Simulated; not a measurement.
# CuCrS2, PBE with spin-orbit coupling: a self-consistent calculation at fixed positions

Program: an electronic-structure code (development build), plane waves with its own PAW datasets. The cell is strained, with displaced atoms. It was generated, and needn't be a real material.

## Input

Lengths are in Å, energies in eV and positions fractional. Keys for the starting density, mixing and convergence are left out.

```yaml
crystal:
  lattice:
    - [1.76293, 3.048591, 0.011073]
    - [-1.727389, 3.028071, 0.049854]
    - [-0.081142, -1.962699, 6.308235]
  atoms:
    - { symbol: Cu, position: [0.183458, 0.156822, 0.450238], spin: 1, spin_axis: [-0.74401, 0.65181, -0.14696] }
    - { symbol: Cr, position: [0.044795, 0.004089, 0.010601], spin: 3, spin_axis: [-0.74401, 0.65181, -0.14696] }
    - { symbol: S, position: [0.250093, 0.263361, 0.805224] }
    - { symbol: S, position: [0.78222, 0.720359, 0.241168] }
kpoints:
  mp_grid: { grid: [6, 6, 3], shift: [0.0, 0.5, 0.5] }
magnetization:
  noncollinear: true
  spin_orbit: true
scf:
  occupations: { method: fermi_dirac }
hamiltonian:
  pseudopotentials: { kind: paw_fr }
  xc: pbe
basis:
  ecutwfc: 420
```

## Result

- Free energy: -11809.4074 eV per cell, -2952.3518 eV per atom (its zero depends on the PAW datasets)
- Energy extrapolated to zero smearing: -11809.4013 eV per cell
- Valence electrons: 45
- k-points at the start of the run: 108
- Spin: spinor wavefunctions
- Total spin moment of the cell: about (-2.2, 1.9, -0.4) μB

Electrons near each atom are the smooth valence density's integral over a sphere (radii in Å: Cu 1.40, Cr 1.40, S 1.32). The spheres may overlap, only waves up to 11 Å⁻¹ are summed, and the values aren't ionic charges. The spin moments are the program's own, under a smooth weight round each atom that overlaps its neighbours', so an atom can show some of a neighbour's spin and they needn't add up to the total.

| Atom | Electrons | Spin moment (x, y, z), μB |
|---|---|---|
| Cu 1 | 18.58 | -0.01, 0.01, 0.00 |
| Cr 2 | 13.40 | -1.94, 1.70, -0.38 |
| S 3 | 5.48 | -0.02, 0.02, 0.00 |
| S 4 | 5.50 | -0.03, 0.03, -0.01 |

Long-wave Fourier components of the smooth valence density, as the integral over the cell of the density times exp(-iG·r), in electrons:

| h k l | d, Å | Re | Im |
|---|---|---|---|
| 0 0 1 | 6.326 | -2.36 | -6.54 |
| 0 0 2 | 3.163 | 16.6 | 8.96 |
| 1 0 0 | 2.999 | 15.4 | -15.9 |
| 1 1 -1 | 2.990 | 19.4 | 6.93 |
| 0 1 0 | 2.987 | 16.6 | -12.4 |
| 1 1 0 | 2.910 | -3.95 | -14.6 |
| 1 0 -1 | 2.905 | 2.70 | 12.1 |
| 0 1 -1 | 2.845 | 0.55 | 13.1 |
| 0 1 1 | 2.576 | 1.39 | 7.29 |
| 1 0 1 | 2.550 | 2.45 | 6.22 |
| 1 1 -2 | 2.535 | -0.98 | -5.55 |
| 1 1 1 | 2.395 | 9.85 | 9.74 |
| 1 0 -2 | 2.385 | 3.60 | -14.1 |
| 0 1 -2 | 2.326 | 6.36 | -12.1 |

This state isn't known to be the ground state.
